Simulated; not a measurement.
# Ge6Te6Zr6, PBE: a self-consistent calculation at fixed positions

Program: an electronic-structure code (development build), plane waves with its own PAW datasets. The cell is a slab in vacuum. It was generated, and needn't be a real material.

## Input

Lengths are in Å, energies in eV and positions fractional. Keys for the starting density, mixing and convergence are left out.

```yaml
crystal:
  lattice:
    - [3.836616, 0.0, 0.0]
    - [-0.055649, 3.825101, 0.0]
    - [0.0, 0.0, 32.839397]
  atoms:
    - { symbol: Ge, position: [0.038195, 0.000127, 0.080913] }
    - { symbol: Ge, position: [0.937018, 0.970756, 0.343296] }
    - { symbol: Ge, position: [0.916142, 0.04544, 0.607933] }
    - { symbol: Ge, position: [0.477728, 0.507775, 0.07825] }
    - { symbol: Ge, position: [0.538178, 0.460392, 0.339369] }
    - { symbol: Ge, position: [0.543437, 0.569113, 0.597132] }
    - { symbol: Te, position: [0.032186, 0.486877, 0.243771] }
    - { symbol: Te, position: [0.888147, 0.516256, 0.5048] }
    - { symbol: Te, position: [0.059105, 0.538769, 0.762505] }
    - { symbol: Te, position: [0.463388, 0.973485, 0.18269] }
    - { symbol: Te, position: [0.48671, 0.979454, 0.435556] }
    - { symbol: Te, position: [0.52873, 0.051025, 0.696395] }
    - { symbol: Zr, position: [0.99271, 0.491057, 0.147641] }
    - { symbol: Zr, position: [0.992848, 0.581925, 0.40986] }
    - { symbol: Zr, position: [0.957944, 0.525484, 0.651713] }
    - { symbol: Zr, position: [0.551056, 0.969079, 0.010425] }
    - { symbol: Zr, position: [0.498263, 0.077336, 0.269983] }
    - { symbol: Zr, position: [0.511789, 0.989896, 0.539189] }
kpoints:
  mp_grid: { grid: [5, 5, 1], shift: [0.5, 0.5, 0.0] }
magnetization:
  spin_polarized: false
scf:
  occupations: { method: fermi_dirac }
  lower_state_search: "off"
hamiltonian:
  pseudopotentials: { kind: paw }
  xc: pbe
basis:
  ecutwfc: 420
```

## Result

- Free energy: -92754.6784 eV per cell, -5153.0377 eV per atom (its zero depends on the PAW datasets)
- Energy extrapolated to zero smearing: -92754.5211 eV per cell
- Valence electrons: 252
- k-points at the start of the run: 13
- Spin: not polarised

Electrons near each atom are the smooth valence density's integral over a sphere (radii in Å: Ge 1.40, Te 1.40, Zr 1.40). The spheres may overlap, only waves up to 11 Å⁻¹ are summed, and the values aren't ionic charges.

| Atom | Electrons |
|---|---|
| Ge 1 | 13.03 |
| Ge 2 | 13.11 |
| Ge 3 | 13.60 |
| Ge 4 | 13.02 |
| Ge 5 | 13.09 |
| Ge 6 | 13.56 |
| Te 7 | 14.42 |
| Te 8 | 14.35 |
| Te 9 | 13.85 |
| Te 10 | 14.33 |
| Te 11 | 14.42 |
| Te 12 | 14.12 |
| Zr 13 | 10.04 |
| Zr 14 | 10.27 |
| Zr 15 | 10.47 |
| Zr 16 | 9.75 |
| Zr 17 | 10.26 |
| Zr 18 | 10.28 |

Long-wave Fourier components of the smooth valence density, as its integral over the cell times exp(-iG·r), in electrons:

| h k l | d, Å | Re | Im |
|---|---|---|---|
| 0 0 1 | 32.839 | -51.3 | -41.3 |
| 0 0 2 | 16.420 | -7.70 | -50.1 |
| 0 0 3 | 10.947 | 19.2 | -18.2 |
| 0 0 4 | 8.210 | -5.32 | -14.4 |
| 0 0 5 | 6.568 | 4.82 | -3.52 |
| 0 0 6 | 5.473 | -15.3 | -2.91 |
| 0 0 7 | 4.691 | -17.0 | -14.4 |
| 0 0 8 | 4.105 | 2.05 | 12.7 |
| 1 0 0 | 3.836 | -4.65 | 16.2 |
| 0 1 0 | 3.825 | 0.18 | 6.95 |
| 1 0 1 | 3.810 | -7.25 | -16.0 |
| 1 0 -1 | 3.810 | 4.23 | -28.1 |
| 0 1 1 | 3.799 | 2.63 | -9.20 |
| 0 1 -1 | 3.799 | 6.51 | 1.78 |

This state isn't known to be the ground state.
